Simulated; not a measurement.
# Mg4Li3N4, PBE: a self-consistent calculation at fixed positions

Program: an electronic-structure code (development build), plane waves with its own PAW datasets. The cell is a crystal's, with a point defect. It was generated, and needn't be a real material.

## Input

Lengths are in Å, energies in eV and positions fractional. Keys for the starting density, mixing and convergence are left out.

```yaml
crystal:
  lattice:
    - [7.188615, 0.235079, 0.099989]
    - [0.115162, 3.518911, 0.014359]
    - [0.070037, 0.020531, 5.090491]
  atoms:
    - { symbol: Mg, position: [0.149995, 0.27341, 0.00454] }
    - { symbol: Mg, position: [0.352967, 0.79171, 0.509047] }
    - { symbol: Mg, position: [0.649933, 0.272434, 0.486956] }
    - { symbol: Mg, position: [0.853679, 0.75092, 0.975569] }
    - { symbol: Li, position: [0.083813, 0.252152, 0.536423] }
    - { symbol: Li, position: [0.607144, 0.243121, 0.988425] }
    - { symbol: Li, position: [0.896293, 0.732389, 0.467392] }
    - { symbol: "N", position: [0.39023, 0.243984, 0.2734] }
    - { symbol: "N", position: [0.114493, 0.767502, 0.771797] }
    - { symbol: "N", position: [0.865033, 0.241993, 0.211871] }
    - { symbol: "N", position: [0.598185, 0.751554, 0.723017] }
kpoints:
  mp_grid: { grid: [3, 5, 4], shift: [0.5, 0.0, 0.5] }
magnetization:
  spin_polarized: false
scf:
  occupations: { method: fermi_dirac }
  lower_state_search: "off"
hamiltonian:
  pseudopotentials: { kind: paw }
  xc: pbe
basis:
  ecutwfc: 420
```

## Result

- Free energy: -9849.6417 eV per cell, -895.4220 eV per atom (its zero depends on the PAW datasets)
- Energy extrapolated to zero smearing: -9849.5589 eV per cell
- Valence electrons: 69
- k-points at the start of the run: 30
- Spin: not polarised

Electrons near each atom are the smooth valence density's integral over a sphere (radii in Å: Mg 1.40, Li 1.40, N 1.02). The spheres may overlap, only waves up to 11 Å⁻¹ are summed, and the values aren't ionic charges.

| Atom | Electrons |
|---|---|
| Mg 1 | 9.32 |
| Mg 2 | 9.53 |
| Mg 3 | 9.58 |
| Mg 4 | 9.50 |
| Li 5 | 3.22 |
| Li 6 | 3.23 |
| Li 7 | 3.21 |
| N 8 | 4.70 |
| N 9 | 4.82 |
| N 10 | 4.83 |
| N 11 | 4.74 |

Long-wave Fourier components of the smooth valence density, as its integral over the cell times exp(-iG·r), in electrons:

| h k l | d, Å | Re | Im |
|---|---|---|---|
| 1 0 0 | 7.175 | 1.49 | 2.06 |
| 0 0 1 | 5.089 | -2.06 | 1.18 |
| 1 0 1 | 4.205 | 17.0 | 2.20 |
| 1 0 -1 | 4.098 | 15.0 | 0.27 |
| 2 0 0 | 3.587 | -4.63 | -1.47 |
| 0 1 0 | 3.513 | 0.50 | -2.12 |
| 1 1 0 | 3.240 | -1.44 | -0.01 |
| 1 -1 0 | 3.077 | -0.73 | -3.36 |
| 2 0 1 | 2.971 | 11.1 | -0.24 |
| 0 1 1 | 2.900 | -16.3 | -1.72 |
| 2 0 -1 | 2.895 | -13.1 | -2.95 |
| 0 1 -1 | 2.882 | 13.3 | -2.43 |
| 1 1 1 | 2.756 | -15.7 | 4.09 |
| 1 1 -1 | 2.710 | -17.8 | 5.32 |

This state isn't known to be the ground state.
